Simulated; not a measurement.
# Ta7S16, r2SCAN: a self-consistent calculation at fixed positions

Program: an electronic-structure code (development build), plane waves with its own PAW datasets. The cell is a crystal's, with a point defect. It was generated, and needn't be a real material.

## Input

Lengths are in Å, energies in eV and positions fractional. Keys for the starting density, mixing and convergence are left out.

```yaml
crystal:
  lattice:
    - [5.019064, 2.858253, 0.072631]
    - [-3.329833, 5.688429, 0.059736]
    - [3.420038, 0.177973, 11.8485]
  atoms:
    - { symbol: Ta, position: [0.365474, 0.294628, 0.245723] }
    - { symbol: Ta, position: [0.891084, 0.009305, 0.233329] }
    - { symbol: Ta, position: [0.872762, 0.521045, 0.266956] }
    - { symbol: Ta, position: [0.121623, 0.495324, 0.750704] }
    - { symbol: Ta, position: [0.127074, 0.911216, 0.740866] }
    - { symbol: Ta, position: [0.641615, 0.227506, 0.746417] }
    - { symbol: Ta, position: [0.599627, 0.687471, 0.755651] }
    - { symbol: S, position: [0.10404, 0.266346, 0.121035] }
    - { symbol: S, position: [0.056671, 0.771069, 0.106914] }
    - { symbol: S, position: [0.598429, 0.050313, 0.127] }
    - { symbol: S, position: [0.624207, 0.525024, 0.126257] }
    - { symbol: S, position: [0.070053, 0.145442, 0.622117] }
    - { symbol: S, position: [0.04457, 0.644975, 0.617639] }
    - { symbol: S, position: [0.514728, 0.3856, 0.620126] }
    - { symbol: S, position: [0.512749, 0.935959, 0.615687] }
    - { symbol: S, position: [0.487858, 0.123127, 0.389824] }
    - { symbol: S, position: [0.471993, 0.597975, 0.395559] }
    - { symbol: S, position: [0.971165, 0.376881, 0.393408] }
    - { symbol: S, position: [0.952852, 0.816063, 0.382741] }
    - { symbol: S, position: [0.399613, 0.490378, 0.893221] }
    - { symbol: S, position: [0.387901, 0.979706, 0.880563] }
    - { symbol: S, position: [0.906326, 0.215612, 0.87464] }
    - { symbol: S, position: [0.885965, 0.754768, 0.877723] }
kpoints:
  mp_grid: { grid: [3, 3, 2], shift: [0.5, 0.5, 0.0] }
magnetization:
  spin_polarized: false
scf:
  occupations: { method: cold, width: 0.0511 }
  lower_state_search: "off"
hamiltonian:
  pseudopotentials: { kind: paw }
  xc: r2scan
basis:
  ecutwfc: 500
```

## Result

- Free energy: -84120.1578 eV per cell, -3657.3982 eV per atom (its zero depends on the PAW datasets)
- Energy extrapolated to zero smearing: -84120.1581 eV per cell
- Valence electrons: 187
- k-points at the start of the run: 10
- Spin: not polarised

Electrons near each atom are the smooth valence density's integral over a sphere (radii in Å: Ta 1.40, S 1.32). The spheres may overlap, only waves up to 11 Å⁻¹ are summed, and the values aren't ionic charges.

| Atom | Electrons |
|---|---|
| Ta 1 | 11.36 |
| Ta 2 | 11.43 |
| Ta 3 | 11.56 |
| Ta 4 | 11.57 |
| Ta 5 | 11.74 |
| Ta 6 | 11.30 |
| Ta 7 | 11.30 |
| S 8 | 5.55 |
| S 9 | 5.56 |
| S 10 | 5.48 |
| S 11 | 5.28 |
| S 12 | 5.48 |
| S 13 | 5.76 |
| S 14 | 5.61 |
| S 15 | 5.45 |
| S 16 | 5.23 |
| S 17 | 5.20 |
| S 18 | 5.62 |
| S 19 | 5.37 |
| S 20 | 5.49 |
| S 21 | 5.42 |
| S 22 | 5.43 |
| S 23 | 5.70 |

Long-wave Fourier components of the smooth valence density, as its integral over the cell times exp(-iG·r), in electrons:

| h k l | d, Å | Re | Im |
|---|---|---|---|
| 0 0 1 | 11.823 | -1.17 | 13.3 |
| 0 1 0 | 6.543 | -7.32 | -6.03 |
| 0 1 -1 | 6.040 | 16.8 | -0.90 |
| 0 0 2 | 5.911 | -65.3 | -1.61 |
| 1 0 1 | 5.643 | 11.3 | -6.78 |
| 1 0 0 | 5.576 | 8.33 | 5.64 |
| 0 1 1 | 5.455 | -10.2 | 1.68 |
| 1 0 2 | 4.716 | -10.7 | -7.13 |
| 0 1 -2 | 4.674 | 9.20 | 11.3 |
| 1 0 -1 | 4.602 | -8.32 | 9.26 |
| 1 -1 1 | 4.354 | 0.31 | -10.7 |
| 1 1 0 | 4.287 | -0.78 | 11.8 |
| 1 -1 0 | 4.203 | 5.53 | -10.6 |
| 1 1 1 | 4.197 | 9.37 | 11.9 |

This state isn't known to be the ground state.
